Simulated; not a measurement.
# Y2Ge2K2S8, a composed functional: a self-consistent calculation at fixed positions

Program: an electronic-structure code (development build), plane waves with its own PAW datasets. The cell is strained, with displaced atoms. It was generated, and needn't be a real material.

## Input

Lengths are in Å, energies in eV and positions fractional. Keys for the starting density, mixing and convergence are left out.

```yaml
crystal:
  lattice:
    - [6.456947, -0.005822, 0.007209]
    - [-0.006015, 6.60397, 0.025809]
    - [-2.674108, 0.034237, 8.084184]
  atoms:
    - { symbol: "Y", position: [0.238954, 0.489595, 0.548248] }
    - { symbol: "Y", position: [0.791329, 0.98191, 0.458163] }
    - { symbol: Ge, position: [0.78105, 0.48909, 0.671238] }
    - { symbol: Ge, position: [0.222441, 0.014777, 0.322946] }
    - { symbol: K, position: [0.247155, 0.505192, 0.065986] }
    - { symbol: K, position: [0.727445, 0.001929, 0.935377] }
    - { symbol: S, position: [0.592741, 0.510857, 0.843875] }
    - { symbol: S, position: [0.416832, 0.034161, 0.172396] }
    - { symbol: S, position: [0.019187, 0.769244, 0.697585] }
    - { symbol: S, position: [0.936054, 0.272814, 0.271176] }
    - { symbol: S, position: [0.986685, 0.232496, 0.692798] }
    - { symbol: S, position: [0.005982, 0.738507, 0.304399] }
    - { symbol: S, position: [0.570576, 0.602044, 0.40649] }
    - { symbol: S, position: [0.425643, 0.095221, 0.57071] }
kpoints:
  mp_grid: { grid: [3, 3, 3], shift: [0.0, 0.5, 0.5] }
magnetization:
  spin_polarized: false
scf:
  occupations: { method: cold, width: 0.0139 }
  lower_state_search: "off"
hamiltonian:
  pseudopotentials: { kind: paw }
  xc:
    exchange: { pbe: { weight: 1.0, kappa: 0.501, mu: 0.178 } }
    correlation: lda
basis:
  ecutwfc: 420
```

## Result

- Free energy: -26705.9363 eV per cell, -1907.5669 eV per atom (its zero depends on the PAW datasets)
- Energy extrapolated to zero smearing: -26705.9363 eV per cell
- Valence electrons: 116
- k-points at the start of the run: 14
- Spin: not polarised

Electrons near each atom are the smooth valence density's integral over a sphere (radii in Å: Y 1.40, Ge 1.40, K 1.40, S 1.32). The spheres may overlap, only waves up to 11 Å⁻¹ are summed, and the values aren't ionic charges.

| Atom | Electrons |
|---|---|
| Y 1 | 8.78 |
| Y 2 | 8.94 |
| Ge 3 | 13.36 |
| Ge 4 | 13.49 |
| K 5 | 7.82 |
| K 6 | 7.82 |
| S 7 | 5.38 |
| S 8 | 5.51 |
| S 9 | 5.45 |
| S 10 | 5.32 |
| S 11 | 5.54 |
| S 12 | 5.45 |
| S 13 | 5.35 |
| S 14 | 5.46 |

Long-wave Fourier components of the smooth valence density, as the integral over the cell of the density times exp(-iG·r), in electrons:

| h k l | d, Å | Re | Im |
|---|---|---|---|
| 0 0 1 | 8.087 | -25.6 | -1.23 |
| 0 1 0 | 6.604 | 0.08 | -1.97 |
| 1 0 0 | 6.133 | 8.49 | 1.37 |
| 1 0 -1 | 5.846 | 15.3 | -0.15 |
| 0 1 1 | 5.135 | 0.82 | -22.6 |
| 0 1 -1 | 5.096 | -2.04 | 21.6 |
| 1 1 0 | 4.495 | -1.33 | -1.83 |
| 1 -1 0 | 4.492 | 1.48 | -3.07 |
| 1 -1 -1 | 4.388 | -4.80 | 10.2 |
| 1 1 -1 | 4.367 | 2.72 | 6.96 |
| 1 0 1 | 4.283 | -27.8 | 0.33 |
| 0 0 2 | 4.043 | -5.15 | -1.46 |
| 1 0 -2 | 4.000 | -8.14 | 2.11 |
| 1 1 1 | 3.601 | -0.75 | 8.71 |

This state isn't known to be the ground state.
